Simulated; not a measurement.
# YbMn2Sb2, PBE: a self-consistent calculation at fixed positions

Program: an electronic-structure code (development build), plane waves with its own PAW datasets. The cell is strained, with displaced atoms. It was generated, and needn't be a real material.

## Input

Lengths are in Å, energies in eV and positions fractional. Keys for the starting density, mixing and convergence are left out.

```yaml
crystal:
  lattice:
    - [4.555709, 0.010949, 0.051162]
    - [-2.268372, 4.02145, -0.029531]
    - [0.084165, -0.007502, 7.536432]
  atoms:
    - { symbol: Yb, position: [0.982781, 0.965988, 0.979051] }
    - { symbol: Mn, position: [0.33521, 0.675534, 0.636939] }
    - { symbol: Mn, position: [0.61697, 0.270498, 0.389221] }
    - { symbol: Sb, position: [0.327457, 0.641302, 0.270622] }
    - { symbol: Sb, position: [0.654527, 0.363311, 0.719238] }
kpoints:
  mp_grid: { grid: [5, 5, 3], shift: [0.5, 0.0, 0.5] }
magnetization:
  spin_polarized: true
scf:
  occupations: { method: fermi_dirac }
hamiltonian:
  pseudopotentials: { kind: paw }
  xc: pbe
basis:
  ecutwfc: 420
```

## Result

- Free energy: -34562.4866 eV per cell, -6912.4973 eV per atom (its zero depends on the PAW datasets)
- Energy extrapolated to zero smearing: -34562.4257 eV per cell
- Valence electrons: 84
- k-points at the start of the run: 38
- Spin: collinear
- Total spin moment of the cell: about 0.0 μB

Electrons near each atom are the smooth valence density's integral over a sphere (radii in Å: Yb 1.40, Mn 1.40, Sb 1.40). The spheres may overlap, only waves up to 11 Å⁻¹ are summed, and the values aren't ionic charges. The spin moments are the program's own, from other spheres that don't overlap.

| Atom | Electrons | Spin moment, μB |
|---|---|---|
| Yb 1 | 21.91 | -0.03 |
| Mn 2 | 14.09 | -3.74 |
| Mn 3 | 14.10 | 3.74 |
| Sb 4 | 13.21 | -0.01 |
| Sb 5 | 13.36 | 0.00 |

Long-wave Fourier components of the smooth valence density, as its integral over the cell times exp(-iG·r), in electrons:

| h k l | d, Å | Re | Im |
|---|---|---|---|
| 0 0 1 | 7.535 | -2.25 | 4.40 |
| 0 1 0 | 4.027 | -2.53 | 3.06 |
| 1 0 0 | 3.973 | -7.44 | -0.86 |
| 1 -1 0 | 3.957 | -1.47 | -2.23 |
| 0 0 2 | 3.768 | -1.80 | 3.49 |
| 0 1 -1 | 3.555 | 23.9 | 7.08 |
| 0 1 1 | 3.549 | 23.8 | 5.44 |
| 1 0 1 | 3.542 | 24.5 | 4.41 |
| 1 -1 1 | 3.533 | 33.4 | 2.95 |
| 1 0 -1 | 3.488 | 34.3 | -0.43 |
| 1 -1 -1 | 3.474 | 21.5 | -3.49 |
| 1 0 2 | 2.759 | 11.7 | 7.43 |
| 1 -1 2 | 2.757 | 31.4 | -0.45 |
| 0 1 -2 | 2.754 | 11.9 | -8.07 |

This state isn't known to be the ground state.
